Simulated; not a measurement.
# Ni2O4H2, r2SCAN with spin-orbit coupling: a self-consistent calculation at fixed positions

Program: an electronic-structure code (development build), plane waves with its own PAW datasets. The cell is a known structure type with other elements put in, at an estimated volume. It was generated, and needn't be a real material.

## Input

Lengths are in Å, energies in eV and positions fractional. Keys for the starting density, mixing and convergence are left out.

```yaml
crystal:
  lattice:
    - [2.811301, 0.0, 0.0]
    - [-2.811302, 4.86932, 0.0]
    - [-1.405651, 0.81155, 4.322294]
  atoms:
    - { symbol: Ni, position: [0.0, 0.0, 0.0], spin: 2, spin_axis: [-0.30445, 0.17577, 0.93617] }
    - { symbol: Ni, position: [0.0, 0.5, 0.0], spin: 2, spin_axis: [-0.30445, 0.17577, 0.93617] }
    - { symbol: O, position: [0.4051, 0.29745, 0.2153] }
    - { symbol: O, position: [0.4051, 0.79745, 0.2153] }
    - { symbol: O, position: [0.5949, 0.20255, 0.7847] }
    - { symbol: O, position: [0.5949, 0.70255, 0.7847] }
    - { symbol: H, position: [0.5, 0.25, 0.5] }
    - { symbol: H, position: [0.5, 0.75, 0.5] }
kpoints:
  mp_grid: { grid: [7, 4, 4], shift: [0.5, 0.5, 0.5] }
magnetization:
  noncollinear: true
  spin_orbit: true
scf:
  occupations: { method: fermi_dirac, width: 0.0731 }
hamiltonian:
  pseudopotentials: { kind: paw_fr }
  xc: r2scan
basis:
  ecutwfc: 500
```

## Result

- Free energy: -13991.0205 eV per cell, -1748.8776 eV per atom (its zero depends on the PAW datasets)
- Energy extrapolated to zero smearing: -13990.9916 eV per cell
- Valence electrons: 62
- k-points at the start of the run: 56
- Spin: spinor wavefunctions
- Total spin moment of the cell: about (-0.6, 0.3, 1.9) μB

Electrons near each atom are the smooth valence density's integral over a sphere (radii in Å: Ni 1.38, O 0.95, H 0.66). The spheres may overlap, only waves up to 11 Å⁻¹ are summed, and the values aren't ionic charges. The spin moments are the program's own, under a smooth weight round each atom that overlaps its neighbours', so an atom can show some of a neighbour's spin and they needn't add up to the total.

| Atom | Electrons | Spin moment (x, y, z), μB |
|---|---|---|
| Ni 1 | 19.19 | -0.28, 0.16, 0.85 |
| Ni 2 | 19.19 | -0.28, 0.16, 0.85 |
| O 3 | 5.86 | -0.05, 0.03, 0.16 |
| O 4 | 5.86 | -0.05, 0.03, 0.16 |
| O 5 | 5.86 | -0.05, 0.03, 0.16 |
| O 6 | 5.86 | -0.05, 0.03, 0.16 |
| H 7 | 0.77 | -0.01, 0.01, 0.03 |
| H 8 | 0.77 | -0.01, 0.01, 0.03 |

Long-wave Fourier components of the smooth valence density, as its integral over the cell times exp(-iG·r), in electrons:

| h k l | d, Å | Re | Im |
|---|---|---|---|
| 0 0 1 | 4.322 | 33.8 | 0.00 |
| 0 2 0 | 2.393 | 10.6 | 0.00 |
| 1 -2 -1 | 2.393 | 10.6 | 0.00 |
| 1 0 0 | 2.393 | 10.6 | 0.00 |
| 0 2 1 | 2.279 | 29.1 | 0.00 |
| 1 -2 0 | 2.279 | 29.1 | 0.00 |
| 1 0 -1 | 2.279 | 29.1 | 0.00 |
| 0 0 2 | 2.161 | 10.7 | 0.00 |
| 0 2 -1 | 1.947 | 12.6 | 0.00 |
| 1 -2 -2 | 1.947 | 12.6 | 0.00 |
| 1 0 1 | 1.947 | 12.6 | 0.00 |
| 1 -2 1 | 1.775 | 28.3 | 0.00 |
| 1 0 -2 | 1.775 | 28.3 | 0.00 |
| 0 2 2 | 1.775 | 28.3 | 0.00 |

This state isn't known to be the ground state.
